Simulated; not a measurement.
# ZrTe3PAg2Cs2, a composed functional: a self-consistent calculation at fixed positions

Program: an electronic-structure code (development build), plane waves with its own PAW datasets. The cell is a crystal's, with a point defect. It was generated, and needn't be a real material.

## Input

Lengths are in Å, energies in eV and positions fractional. Keys for the starting density, mixing and convergence are left out.

```yaml
crystal:
  lattice:
    - [6.516771, 0.121313, -0.094875]
    - [3.117053, -7.503087, -0.07665]
    - [0.095021, -0.025113, -6.673027]
  atoms:
    - { symbol: Zr, position: [0.994978, 0.990901, 0.97706] }
    - { symbol: Te, position: [0.106012, 0.213514, 0.277036] }
    - { symbol: Te, position: [0.87052, 0.798101, 0.253641] }
    - { symbol: Te, position: [0.336766, 0.786545, 0.745374] }
    - { symbol: P, position: [0.590034, 0.242563, 0.781724] }
    - { symbol: Ag, position: [0.999099, 0.974729, 0.498586] }
    - { symbol: Ag, position: [0.528018, 0.980433, 0.026304] }
    - { symbol: Cs, position: [0.510174, 0.499738, 0.261968] }
    - { symbol: Cs, position: [0.021449, 0.481432, 0.733498] }
kpoints:
  mp_grid: { grid: [3, 3, 3], shift: [0.5, 0.5, 0.0] }
magnetization:
  spin_polarized: false
scf:
  occupations: { method: fermi_dirac, width: 0.0243 }
  lower_state_search: "off"
hamiltonian:
  pseudopotentials: { kind: paw }
  xc: { exchange: r2scan, correlation: pbe }
basis:
  ecutwfc: 500
```

## Result

- Free energy: -52519.4998 eV per cell, -5835.5000 eV per atom (its zero depends on the PAW datasets)
- Energy extrapolated to zero smearing: -52519.4929 eV per cell
- Valence electrons: 121
- k-points at the start of the run: 14
- Spin: not polarised

Electrons near each atom are the smooth valence density's integral over a sphere (radii in Å: Zr 1.40, Te 1.40, P 1.39, Ag 1.40, Cs 1.40). The spheres may overlap, only waves up to 11 Å⁻¹ are summed, and the values aren't ionic charges.

| Atom | Electrons |
|---|---|
| Zr 1 | 9.86 |
| Te 2 | 14.14 |
| Te 3 | 14.31 |
| Te 4 | 14.20 |
| P 5 | 4.08 |
| Ag 6 | 18.13 |
| Ag 7 | 17.98 |
| Cs 8 | 6.70 |
| Cs 9 | 6.70 |

Long-wave Fourier components of the smooth valence density, as its integral over the cell times exp(-iG·r), in electrons:

| h k l | d, Å | Re | Im |
|---|---|---|---|
| 0 1 0 | 7.560 | 42.0 | 14.1 |
| 0 0 1 | 6.671 | 6.13 | -11.5 |
| 1 0 0 | 6.063 | 19.7 | -5.26 |
| 1 1 0 | 5.901 | 8.53 | -2.36 |
| 0 1 1 | 5.023 | 0.69 | -4.35 |
| 0 1 -1 | 4.981 | 17.1 | 5.87 |
| 1 0 1 | 4.541 | -13.1 | -8.60 |
| 1 1 1 | 4.486 | -16.1 | 16.4 |
| 1 0 -1 | 4.435 | -36.4 | 17.8 |
| 1 1 -1 | 4.356 | -26.3 | -13.2 |
| 1 -1 0 | 4.060 | 15.0 | 6.20 |
| 1 2 0 | 3.915 | -3.67 | 10.4 |
| 0 2 0 | 3.780 | 11.6 | 16.1 |
| 1 -1 1 | 3.486 | -21.7 | -29.2 |

This state isn't known to be the ground state.
